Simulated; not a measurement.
# Mn2P2Rb2, PBE: a self-consistent calculation at fixed positions

Program: an electronic-structure code (development build), plane waves with its own PAW datasets. The cell is strained, with displaced atoms. It was generated, and needn't be a real material.

## Input

Lengths are in Å, energies in eV and positions fractional. Keys for the starting density, mixing and convergence are left out.

```yaml
crystal:
  lattice:
    - [4.264672, -0.039098, -0.00199]
    - [-0.039098, 4.288503, 0.007539]
    - [-0.003711, 0.014059, 7.908875]
  atoms:
    - { symbol: Mn, position: [0.015756, 0.917927, 0.03652] }
    - { symbol: Mn, position: [0.431226, 0.540626, 0.012117] }
    - { symbol: P, position: [0.971725, 0.465447, 0.178879] }
    - { symbol: P, position: [0.549162, 0.988841, 0.813642] }
    - { symbol: Rb, position: [0.04226, 0.473088, 0.637531] }
    - { symbol: Rb, position: [0.463065, 0.027452, 0.343011] }
kpoints:
  mp_grid: { grid: [4, 4, 3], shift: [0.5, 0.5, 0.5] }
magnetization:
  spin_polarized: false
scf:
  occupations: { method: fermi_dirac, width: 0.0174 }
  lower_state_search: "off"
hamiltonian:
  pseudopotentials: { kind: paw }
  xc: pbe
basis:
  ecutwfc: 420
```

## Result

- Free energy: -15842.3051 eV per cell, -2640.3842 eV per atom (its zero depends on the PAW datasets)
- Energy extrapolated to zero smearing: -15842.2996 eV per cell
- Valence electrons: 58
- k-points at the start of the run: 24
- Spin: not polarised

Electrons near each atom are the smooth valence density's integral over a sphere (radii in Å: Mn 1.40, P 1.39, Rb 1.40). The spheres may overlap, only waves up to 11 Å⁻¹ are summed, and the values aren't ionic charges.

| Atom | Electrons |
|---|---|
| Mn 1 | 14.41 |
| Mn 2 | 14.34 |
| P 3 | 4.64 |
| P 4 | 4.28 |
| Rb 5 | 7.50 |
| Rb 6 | 7.54 |

Long-wave Fourier components of the smooth valence density, as the integral over the cell of the density times exp(-iG·r), in electrons:

| h k l | d, Å | Re | Im |
|---|---|---|---|
| 0 0 1 | 7.909 | 22.2 | -4.76 |
| 0 1 0 | 4.288 | -1.15 | 6.80 |
| 1 0 0 | 4.264 | 1.13 | -7.80 |
| 0 0 2 | 3.954 | 15.5 | -7.65 |
| 0 1 1 | 3.775 | -0.21 | 4.60 |
| 0 1 -1 | 3.764 | -1.77 | 14.5 |
| 1 0 -1 | 3.755 | 1.36 | -5.55 |
| 1 0 1 | 3.752 | -0.48 | -2.34 |
| 1 -1 0 | 3.052 | 5.16 | 1.52 |
| 1 1 0 | 2.996 | 7.97 | 5.94 |
| 0 1 2 | 2.912 | -0.54 | 15.1 |
| 0 1 -2 | 2.902 | -5.10 | 0.18 |
| 1 0 -2 | 2.901 | 2.37 | 7.54 |
| 1 0 2 | 2.898 | -0.51 | -17.8 |

This state isn't known to be the ground state. Spin polarisation was switched off, and a magnetic state may lie much lower.
